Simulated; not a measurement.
# Ag2C, Hartree-Fock: a self-consistent calculation at fixed positions

Program: an electronic-structure code (development build), plane waves with its own PAW datasets. The cell is a known structure type with other elements put in, at an estimated volume. It was generated, and needn't be a real material.

## Input

Lengths are in Å, energies in eV and positions fractional. Keys for the starting density, mixing and convergence are left out.

```yaml
crystal:
  lattice:
    - [3.249959, 0.0, 0.0]
    - [-1.62498, 2.814549, 0.0]
    - [0.0, 0.0, 5.175826]
  atoms:
    - { symbol: Ag, position: [0.3333, 0.6667, 0.25201] }
    - { symbol: Ag, position: [0.6667, 0.3333, 0.74799] }
    - { symbol: C, position: [0.0, 0.0, 0.0] }
kpoints:
  mp_grid: { grid: [4, 4, 2], shift: [0, 0, 0] }
magnetization:
  spin_polarized: false
scf:
  occupations: { method: fermi_dirac }
hamiltonian:
  pseudopotentials: { kind: paw }
  xc: hf
basis:
  ecutwfc: 420
```

## Result

The hybrid ran on the mesh above. Its free energy and density were then corrected to a 6×6×4 mesh, by adding the change that a PBE run showed between the two meshes.

- Free energy: -15304.5608 eV per cell, -5101.5203 eV per atom (its zero depends on the PAW datasets)
- Valence electrons: 42
- k-points at the start of the run: 14
- Spin: not polarised

Electrons near each atom are the smooth valence density's integral over a sphere (radii in Å: Ag 1.40, C 1.06). The spheres may overlap, only waves up to 11 Å⁻¹ are summed, and the values aren't ionic charges.

| Atom | Electrons |
|---|---|
| Ag 1 | 18.19 |
| Ag 2 | 18.19 |
| C 3 | 3.40 |

Long-wave Fourier components of the smooth valence density, as its integral over the cell times exp(-iG·r), in electrons:

| h k l | d, Å | Re | Im |
|---|---|---|---|
| 0 0 1 | 5.176 | 2.90 | 0.00 |
| 0 1 0 | 2.814 | -9.95 | 0.00 |
| 1 0 0 | 2.814 | -9.95 | 0.00 |
| 1 -1 0 | 2.814 | -9.94 | 0.00 |
| 0 0 2 | 2.588 | -21.0 | 0.00 |
| 0 1 1 | 2.473 | 20.6 | 0.00 |
| 0 1 -1 | 2.473 | -16.9 | 0.00 |
| 1 0 1 | 2.473 | -16.9 | 0.00 |
| 1 0 -1 | 2.473 | 20.6 | 0.00 |
| 1 -1 1 | 2.473 | 20.6 | 0.00 |
| 1 -1 -1 | 2.473 | -16.9 | 0.00 |
| 0 1 2 | 1.905 | 8.34 | 0.00 |
| 0 1 -2 | 1.905 | 9.05 | 0.00 |
| 1 0 2 | 1.905 | 9.05 | 0.00 |

This state isn't known to be the ground state.
